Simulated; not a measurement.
# Pt4Hg2Se6, a composed functional: a self-consistent calculation at fixed positions

Program: an electronic-structure code (development build), plane waves with its own PAW datasets. The cell is strained, with displaced atoms. It was generated, and needn't be a real material.

## Input

Lengths are in Å, energies in eV and positions fractional. Keys for the starting density, mixing and convergence are left out.

```yaml
crystal:
  lattice:
    - [7.583016, -0.289753, 0.059465]
    - [-0.289753, 7.592791, 0.077812]
    - [0.042856, 0.056079, 5.19493]
  atoms:
    - { symbol: Pt, position: [0.99466, 0.997474, 0.004063] }
    - { symbol: Pt, position: [0.491472, 0.999135, 0.995682] }
    - { symbol: Pt, position: [0.010802, 0.49521, 0.001951] }
    - { symbol: Pt, position: [0.50224, 0.505993, 0.001593] }
    - { symbol: Hg, position: [0.333393, 0.665625, 0.357532] }
    - { symbol: Hg, position: [0.671485, 0.32927, 0.656579] }
    - { symbol: Se, position: [0.806625, 0.174514, 0.238232] }
    - { symbol: Se, position: [0.82269, 0.645842, 0.254787] }
    - { symbol: Se, position: [0.356755, 0.180755, 0.239907] }
    - { symbol: Se, position: [0.176522, 0.813955, 0.742091] }
    - { symbol: Se, position: [0.641474, 0.820075, 0.749609] }
    - { symbol: Se, position: [0.171255, 0.364091, 0.758097] }
kpoints:
  mp_grid: { grid: [3, 3, 4], shift: [0.0, 0.0, 0.0] }
magnetization:
  spin_polarized: false
scf:
  occupations: { method: tetrahedron }
  lower_state_search: "off"
hamiltonian:
  pseudopotentials: { kind: paw }
  xc: { exchange: slater, correlation: pbe }
basis:
  ecutwfc: 420
```

## Result

- Free energy: -107533.9674 eV per cell, -8961.1639 eV per atom (its zero depends on the PAW datasets)
- Valence electrons: 208
- k-points at the start of the run: 19
- Spin: not polarised

Electrons near each atom are the smooth valence density's integral over a sphere (radii in Å: Pt 1.40, Hg 1.40, Se 1.40). The spheres may overlap, only waves up to 11 Å⁻¹ are summed, and the values aren't ionic charges.

| Atom | Electrons |
|---|---|
| Pt 1 | 16.77 |
| Pt 2 | 17.10 |
| Pt 3 | 17.24 |
| Pt 4 | 16.71 |
| Hg 5 | 18.51 |
| Hg 6 | 18.46 |
| Se 7 | 14.83 |
| Se 8 | 14.86 |
| Se 9 | 15.00 |
| Se 10 | 14.80 |
| Se 11 | 14.94 |
| Se 12 | 15.28 |

Long-wave Fourier components of the smooth valence density, as the integral over the cell of the density times exp(-iG·r), in electrons:

| h k l | d, Å | Re | Im |
|---|---|---|---|
| 0 1 0 | 7.575 | -11.7 | 1.21 |
| 1 0 0 | 7.566 | -11.1 | -0.14 |
| 1 -1 0 | 5.570 | -12.7 | 2.29 |
| 0 0 1 | 5.194 | 41.6 | 0.60 |
| 1 1 0 | 5.159 | 7.35 | 2.36 |
| 0 1 1 | 4.328 | 4.58 | -4.56 |
| 1 0 1 | 4.317 | 13.1 | 0.43 |
| 1 0 -1 | 4.248 | 4.14 | -1.05 |
| 0 1 -1 | 4.240 | 14.1 | -2.33 |
| 1 -1 -1 | 3.805 | 14.9 | 4.07 |
| 1 -1 1 | 3.792 | 3.21 | -1.37 |
| 0 2 0 | 3.787 | 0.33 | -0.87 |
| 2 0 0 | 3.783 | -0.11 | -1.74 |
| 1 1 1 | 3.710 | -16.1 | 0.41 |

This state isn't known to be the ground state.
